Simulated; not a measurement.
# TiCs2Cl6, r2SCAN: a self-consistent calculation at fixed positions

Program: an electronic-structure code (development build), plane waves with its own PAW datasets. The cell matches entry 1010194 of the Crystallography Open Database, at 1.033 times its volume per atom.

## Input

Lengths are in Å, energies in eV and positions fractional. Keys for the starting density, mixing and convergence are left out.

```yaml
crystal:
  lattice:
    - [0.0, 5.165483, 5.165483]
    - [5.165483, 0.0, 5.165483]
    - [5.165483, 5.165483, 0.0]
  atoms:
    - { symbol: Ti, position: [0.0, 0.0, 0.0] }
    - { symbol: Cs, position: [0.25, 0.25, 0.25] }
    - { symbol: Cs, position: [0.75, 0.75, 0.75] }
    - { symbol: Cl, position: [0.77, 0.23, 0.23] }
    - { symbol: Cl, position: [0.23, 0.77, 0.23] }
    - { symbol: Cl, position: [0.23, 0.77, 0.77] }
    - { symbol: Cl, position: [0.77, 0.23, 0.77] }
    - { symbol: Cl, position: [0.23, 0.23, 0.77] }
    - { symbol: Cl, position: [0.77, 0.77, 0.23] }
kpoints:
  mp_grid: { grid: [3, 3, 3], shift: [0.0, 0.0, 0.0] }
magnetization:
  spin_polarized: false
scf:
  occupations: { method: fermi_dirac }
  lower_state_search: "off"
hamiltonian:
  pseudopotentials: { kind: paw }
  xc: r2scan
basis:
  ecutwfc: 500
```

## Result

- Free energy: -20396.7486 eV per cell, -2266.3054 eV per atom (its zero depends on the PAW datasets)
- Energy extrapolated to zero smearing: -20396.7486 eV per cell
- Valence electrons: 72
- k-points at the start of the run: 4
- Spin: not polarised

Electrons near each atom are the smooth valence density's integral over a sphere (radii in Å: Ti 1.40, Cs 1.40, Cl 1.28). The spheres may overlap, only waves up to 11 Å⁻¹ are summed, and the values aren't ionic charges.

| Atom | Electrons |
|---|---|
| Ti 1 | 10.89 |
| Cs 2 | 6.68 |
| Cs 3 | 6.68 |
| Cl 4 | 6.23 |
| Cl 5 | 6.23 |
| Cl 6 | 6.23 |
| Cl 7 | 6.23 |
| Cl 8 | 6.23 |
| Cl 9 | 6.23 |

Long-wave Fourier components of the smooth valence density, as its integral over the cell times exp(-iG·r), in electrons:

| h k l | d, Å | Re | Im |
|---|---|---|---|
| 0 0 1 | 5.965 | 14.5 | 0.00 |
| 0 1 0 | 5.965 | 14.5 | 0.00 |
| 1 0 0 | 5.965 | 14.5 | 0.00 |
| 1 1 1 | 5.965 | 14.5 | 0.00 |
| 0 1 1 | 5.165 | 9.31 | 0.00 |
| 1 0 1 | 5.165 | 9.31 | 0.00 |
| 1 1 0 | 5.165 | 9.31 | 0.00 |
| 0 1 -1 | 3.652 | 8.07 | 0.00 |
| 1 0 -1 | 3.652 | 8.07 | 0.00 |
| 1 1 2 | 3.652 | 8.07 | 0.00 |
| 1 2 1 | 3.652 | 8.07 | 0.00 |
| 1 -1 0 | 3.652 | 8.07 | 0.00 |
| 2 1 1 | 3.652 | 8.07 | 0.00 |
| 0 1 2 | 3.115 | 6.36 | 0.00 |

This state isn't known to be the ground state.
